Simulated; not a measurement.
# Si4Ir4Er4, a composed functional: a self-consistent calculation at fixed positions

Program: an electronic-structure code (development build), plane waves with its own PAW datasets. The cell is a known structure type with other elements put in, at an estimated volume. It was generated, and needn't be a real material.

## Input

Lengths are in Å, energies in eV and positions fractional. Keys for the starting density, mixing and convergence are left out.

```yaml
crystal:
  lattice:
    - [6.736156, 0.0, 0.0]
    - [0.0, 4.152222, 0.0]
    - [0.0, 0.0, 7.412656]
  atoms:
    - { symbol: Si, position: [0.7038, 0.25, 0.3897] }
    - { symbol: Si, position: [0.7962, 0.75, 0.8897] }
    - { symbol: Si, position: [0.2038, 0.25, 0.1103] }
    - { symbol: Si, position: [0.2962, 0.75, 0.6103] }
    - { symbol: Ir, position: [0.343, 0.25, 0.43484] }
    - { symbol: Ir, position: [0.157, 0.75, 0.93484] }
    - { symbol: Ir, position: [0.843, 0.25, 0.06516] }
    - { symbol: Ir, position: [0.657, 0.75, 0.56516] }
    - { symbol: Er, position: [0.9937, 0.25, 0.6863] }
    - { symbol: Er, position: [0.5063, 0.75, 0.1863] }
    - { symbol: Er, position: [0.4937, 0.25, 0.8137] }
    - { symbol: Er, position: [0.0063, 0.75, 0.3137] }
kpoints:
  mp_grid: { grid: [3, 4, 3], shift: [0.0, 0.0, 0.0] }
magnetization:
  spin_polarized: false
scf:
  occupations: { method: fermi_dirac }
  lower_state_search: "off"
hamiltonian:
  pseudopotentials: { kind: paw }
  xc:
    exchange: { pbe: { weight: 1.0, kappa: 1.127, mu: 0.1855 } }
    correlation: pbesol
basis:
  ecutwfc: 420
```

## Result

- Free energy: -98401.7661 eV per cell, -8200.1472 eV per atom (its zero depends on the PAW datasets)
- Energy extrapolated to zero smearing: -98400.6843 eV per cell
- Valence electrons: 172
- k-points at the start of the run: 12
- Spin: not polarised

Electrons near each atom are the smooth valence density's integral over a sphere (radii in Å: Si 1.40, Ir 1.40, Er 1.40). The spheres may overlap, only waves up to 11 Å⁻¹ are summed, and the values aren't ionic charges.

| Atom | Electrons |
|---|---|
| Si 1 | 3.77 |
| Si 2 | 3.77 |
| Si 3 | 3.77 |
| Si 4 | 3.77 |
| Ir 5 | 16.17 |
| Ir 6 | 16.17 |
| Ir 7 | 16.17 |
| Ir 8 | 16.17 |
| Er 9 | 20.17 |
| Er 10 | 20.17 |
| Er 11 | 20.17 |
| Er 12 | 20.17 |

Long-wave Fourier components of the smooth valence density, as its integral over the cell times exp(-iG·r), in electrons:

| h k l | d, Å | Re | Im |
|---|---|---|---|
| 1 0 1 | 4.985 | 1.57 | 0.00 |
| 1 0 -1 | 4.985 | 1.57 | 0.00 |
| 0 0 2 | 3.706 | -12.1 | 0.00 |
| 0 1 1 | 3.623 | 36.9 | 0.00 |
| 0 1 -1 | 3.623 | -36.9 | 0.00 |
| 2 0 0 | 3.368 | 39.9 | 0.00 |
| 1 0 2 | 3.247 | 22.9 | 0.00 |
| 1 0 -2 | 3.247 | -22.9 | 0.00 |
| 1 1 1 | 3.191 | 27.7 | 0.00 |
| 1 1 -1 | 3.191 | 27.7 | 0.00 |
| 1 -1 1 | 3.191 | -27.7 | 0.00 |
| 1 -1 -1 | 3.191 | -27.7 | 0.00 |
| 2 0 1 | 3.066 | 8.96 | 0.00 |
| 2 0 -1 | 3.066 | -8.96 | 0.00 |

This state isn't known to be the ground state.
